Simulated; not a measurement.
# Co4As4, PBE: a self-consistent calculation at fixed positions

Program: an electronic-structure code (development build), plane waves with its own PAW datasets. The cell is strained, with displaced atoms. It was generated, and needn't be a real material.

## Input

Lengths are in Å, energies in eV and positions fractional. Keys for the starting density, mixing and convergence are left out.

```yaml
crystal:
  lattice:
    - [5.297253, 0.080334, 0.110201]
    - [0.089177, 5.896618, -0.018793]
    - [0.072727, -0.011173, 3.435477]
  atoms:
    - { symbol: Co, position: [0.059078, 0.257402, 0.231904] }
    - { symbol: Co, position: [0.004234, 0.83265, 0.783754] }
    - { symbol: Co, position: [0.499678, 0.699584, 0.691142] }
    - { symbol: Co, position: [0.501978, 0.303077, 0.286961] }
    - { symbol: As, position: [0.141539, 0.56498, 0.271781] }
    - { symbol: As, position: [0.761393, 0.382592, 0.712038] }
    - { symbol: As, position: [0.326113, 0.09069, 0.739383] }
    - { symbol: As, position: [0.724996, 0.910617, 0.214609] }
kpoints:
  mp_grid: { grid: [4, 3, 5], shift: [0.0, 0.5, 0.0] }
magnetization:
  spin_polarized: false
scf:
  occupations: { method: fermi_dirac }
  lower_state_search: "off"
hamiltonian:
  pseudopotentials: { kind: paw }
  xc: pbe
basis:
  ecutwfc: 420
```

## Result

- Free energy: -39928.2288 eV per cell, -4991.0286 eV per atom (its zero depends on the PAW datasets)
- Energy extrapolated to zero smearing: -39928.1361 eV per cell
- Valence electrons: 128
- k-points at the start of the run: 31
- Spin: not polarised

Electrons near each atom are the smooth valence density's integral over a sphere (radii in Å: Co 1.39, As 1.40). The spheres may overlap, only waves up to 11 Å⁻¹ are summed, and the values aren't ionic charges.

| Atom | Electrons |
|---|---|
| Co 1 | 17.79 |
| Co 2 | 17.21 |
| Co 3 | 16.89 |
| Co 4 | 17.51 |
| As 5 | 14.99 |
| As 6 | 14.60 |
| As 7 | 14.54 |
| As 8 | 14.48 |

Long-wave Fourier components of the smooth valence density, as the integral over the cell of the density times exp(-iG·r), in electrons:

| h k l | d, Å | Re | Im |
|---|---|---|---|
| 0 1 0 | 5.894 | -2.57 | -5.70 |
| 1 0 0 | 5.292 | 0.05 | -1.68 |
| 1 1 0 | 3.999 | -2.94 | 4.05 |
| 1 -1 0 | 3.879 | 6.99 | -2.53 |
| 0 0 1 | 3.433 | -6.00 | -0.77 |
| 0 1 -1 | 2.976 | 32.9 | -7.21 |
| 0 1 1 | 2.957 | -16.9 | 11.0 |
| 0 2 0 | 2.947 | -22.7 | 15.0 |
| 1 0 1 | 2.937 | 7.44 | -6.51 |
| 1 0 -1 | 2.826 | 13.1 | 7.95 |
| 2 0 0 | 2.646 | 19.0 | -12.0 |
| 1 1 1 | 2.640 | 24.3 | 21.0 |
| 1 -1 1 | 2.618 | 30.3 | 1.45 |
| 1 2 0 | 2.609 | -25.5 | 10.7 |

This state isn't known to be the ground state. Spin polarisation was switched off, and a magnetic state may lie much lower.
